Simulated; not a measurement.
# Ho4In2Ge4, r2SCAN: a self-consistent calculation at fixed positions

Program: an electronic-structure code (development build), plane waves with its own PAW datasets. The cell is a slab in vacuum. It was generated, and needn't be a real material.

## Input

Lengths are in Å, energies in eV and positions fractional. Keys for the starting density, mixing and convergence are left out.

```yaml
crystal:
  lattice:
    - [7.303318, 0.0, 0.0]
    - [-0.09608, -4.188233, 0.0]
    - [0.0, 0.0, 23.29546163]
  atoms:
    - { symbol: Ho, position: [0.248483, 0.519982, 0.5248127] }
    - { symbol: Ho, position: [0.345227, 0.526505, 0.38058424] }
    - { symbol: Ho, position: [0.859923, 0.534867, 0.42713676] }
    - { symbol: Ho, position: [0.74692, 0.541522, 0.58127459] }
    - { symbol: In, position: [0.09579, 0.05744, 0.63512206] }
    - { symbol: In, position: [0.541147, 4.9e-05, 0.4786185] }
    - { symbol: Ge, position: [0.420699, 0.069268, 0.59388211] }
    - { symbol: Ge, position: [0.12114, 0.036864, 0.43767728] }
    - { symbol: Ge, position: [0.620915, 0.03791, 0.36487794] }
    - { symbol: Ge, position: [0.923148, 0.985476, 0.50944571] }
kpoints:
  mp_grid: { grid: [3, 4, 1], shift: [0.0, 0.5, 0.0] }
magnetization:
  spin_polarized: false
scf:
  occupations: { method: gaussian, width: 0.1895 }
  lower_state_search: standard
hamiltonian:
  pseudopotentials: { kind: paw }
  xc: r2scan
efield:
  axis: 3
  dipole_correction: true
  amplitude: -0.185
basis:
  ecutwfc: 500
```

## Result

- Free energy: -73749.5271 eV per cell, -7374.9527 eV per atom (its zero depends on the PAW datasets)
- Energy extrapolated to zero smearing: -73748.9673 eV per cell
- Valence electrons: 166
- k-points at the start of the run: 6
- Spin: not polarised

Electrons near each atom are the smooth valence density's integral over a sphere (radii in Å: Ho 1.40, In 1.40, Ge 1.40). The spheres may overlap, only waves up to 11 Å⁻¹ are summed, and the values aren't ionic charges.

| Atom | Electrons |
|---|---|
| Ho 1 | 18.95 |
| Ho 2 | 18.88 |
| Ho 3 | 18.98 |
| Ho 4 | 18.84 |
| In 5 | 11.43 |
| In 6 | 11.56 |
| Ge 7 | 13.01 |
| Ge 8 | 13.32 |
| Ge 9 | 12.87 |
| Ge 10 | 13.36 |

Long-wave Fourier components of the smooth valence density, as its integral over the cell times exp(-iG·r), in electrons:

| h k l | d, Å | Re | Im |
|---|---|---|---|
| 0 0 1 | 23.296 | -141 | -9.16 |
| 0 0 2 | 11.648 | 80.6 | 12.6 |
| 0 0 3 | 7.765 | -15.4 | -8.39 |
| 1 0 0 | 7.301 | -0.47 | -4.76 |
| 1 0 1 | 6.967 | -1.14 | 11.7 |
| 1 0 -1 | 6.967 | -3.83 | -4.86 |
| 1 0 2 | 6.186 | 8.79 | -7.20 |
| 1 0 -2 | 6.186 | 10.0 | 5.83 |
| 0 0 4 | 5.824 | -26.1 | -0.51 |
| 1 0 3 | 5.319 | -17.2 | -7.18 |
| 1 0 -3 | 5.319 | -13.9 | 5.86 |
| 0 0 5 | 4.659 | 34.0 | 8.27 |
| 1 0 4 | 4.553 | 18.8 | 20.2 |
| 1 0 -4 | 4.553 | 14.1 | -23.6 |

This state isn't known to be the ground state.
